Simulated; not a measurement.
# Mn4O8H4, PBE +U: a self-consistent calculation at fixed positions

Program: an electronic-structure code (development build), plane waves with its own PAW datasets. The cell is a known structure type with other elements put in, at an estimated volume. It was generated, and needn't be a real material.

## Input

Lengths are in Å, energies in eV and positions fractional. Keys for the starting density, mixing and convergence are left out.

```yaml
crystal:
  lattice:
    - [4.87984074, 4.3380816, 0.0]
    - [4.87984074, -4.3380816, 0.0]
    - [0.0, 0.0, 2.96715967]
  atoms:
    - { symbol: Mn, position: [0.1192, 0.8808, 0.0] }
    - { symbol: Mn, position: [0.6192, 0.3808, 0.0] }
    - { symbol: Mn, position: [0.1308, 0.3692, 0.5] }
    - { symbol: Mn, position: [0.6308, 0.8692, 0.5] }
    - { symbol: O, position: [0.40105, 0.91945, 0.0] }
    - { symbol: O, position: [0.90105, 0.41945, 0.0] }
    - { symbol: O, position: [0.16945, 0.65105, 0.5] }
    - { symbol: O, position: [0.66945, 0.15105, 0.5] }
    - { symbol: O, position: [0.3066, 0.3141, 0.0] }
    - { symbol: O, position: [0.8066, 0.8141, 0.0] }
    - { symbol: O, position: [0.0641, 0.0566, 0.5] }
    - { symbol: O, position: [0.5641, 0.5566, 0.5] }
    - { symbol: H, position: [0.35685, 0.15245, 0.0] }
    - { symbol: H, position: [0.85685, 0.65245, 0.0] }
    - { symbol: H, position: [0.40245, 0.60685, 0.5] }
    - { symbol: H, position: [0.90245, 0.10685, 0.5] }
kpoints:
  mp_grid: { grid: [3, 3, 6], shift: [0.0, 0.0, 0.5] }
magnetization:
  spin_polarized: true
scf:
  occupations: { method: fermi_dirac }
hamiltonian:
  pseudopotentials: { kind: paw }
  xc: pbe
  hubbard:
    projectors: all-electron-ortho-atomic
    sites: [{ species: Mn, l: d, u_eff: 3.46 }]
basis:
  ecutwfc: 420
```

## Result

- Free energy: -20192.4216 eV per cell, -1262.0263 eV per atom (its zero depends on the PAW datasets)
- Energy extrapolated to zero smearing: -20192.3714 eV per cell
- Valence electrons: 112
- k-points at the start of the run: 12
- Spin: collinear
- Total spin moment of the cell: about 16.0 μB

Electrons near each atom are the smooth valence density's integral over a sphere (radii in Å: Mn 1.40, O 0.95, H 0.66). The spheres may overlap, only waves up to 11 Å⁻¹ are summed, and the values aren't ionic charges. The spin moments are the program's own, from other spheres that don't overlap.

| Atom | Electrons | Spin moment, μB |
|---|---|---|
| Mn 1 | 15.19 | 3.41 |
| Mn 2 | 15.19 | 3.41 |
| Mn 3 | 15.19 | 3.41 |
| Mn 4 | 15.19 | 3.41 |
| O 5 | 5.71 | -0.08 |
| O 6 | 5.71 | -0.08 |
| O 7 | 5.71 | -0.08 |
| O 8 | 5.71 | -0.08 |
| O 9 | 5.94 | 0.00 |
| O 10 | 5.94 | 0.00 |
| O 11 | 5.94 | 0.00 |
| O 12 | 5.94 | 0.00 |
| H 13 | 0.88 | 0.01 |
| H 14 | 0.88 | 0.01 |
| H 15 | 0.88 | 0.01 |
| H 16 | 0.88 | 0.01 |

Long-wave Fourier components of the smooth valence density, as its integral over the cell times exp(-iG·r), in electrons:

| h k l | d, Å | Re | Im |
|---|---|---|---|
| 1 -1 0 | 4.338 | 4.20 | 0.00 |
| 0 2 0 | 3.242 | 2.42 | 40.2 |
| 2 0 0 | 3.242 | -2.42 | -40.2 |
| 1 1 1 | 2.535 | 16.7 | -3.31 |
| 1 1 -1 | 2.535 | 16.7 | -3.31 |
| 1 -1 1 | 2.449 | 0.00 | -38.4 |
| 1 -1 -1 | 2.449 | 0.00 | -38.4 |
| 2 2 0 | 2.440 | 28.6 | -3.68 |
| 0 2 1 | 2.189 | -2.25 | 21.7 |
| 0 2 -1 | 2.189 | -2.25 | 21.7 |
| 2 0 1 | 2.189 | -2.25 | 21.7 |
| 2 0 -1 | 2.189 | -2.25 | 21.7 |
| 2 -2 0 | 2.169 | -6.69 | 0.00 |
| 1 3 0 | 2.127 | 11.8 | -23.3 |

This state isn't known to be the ground state.
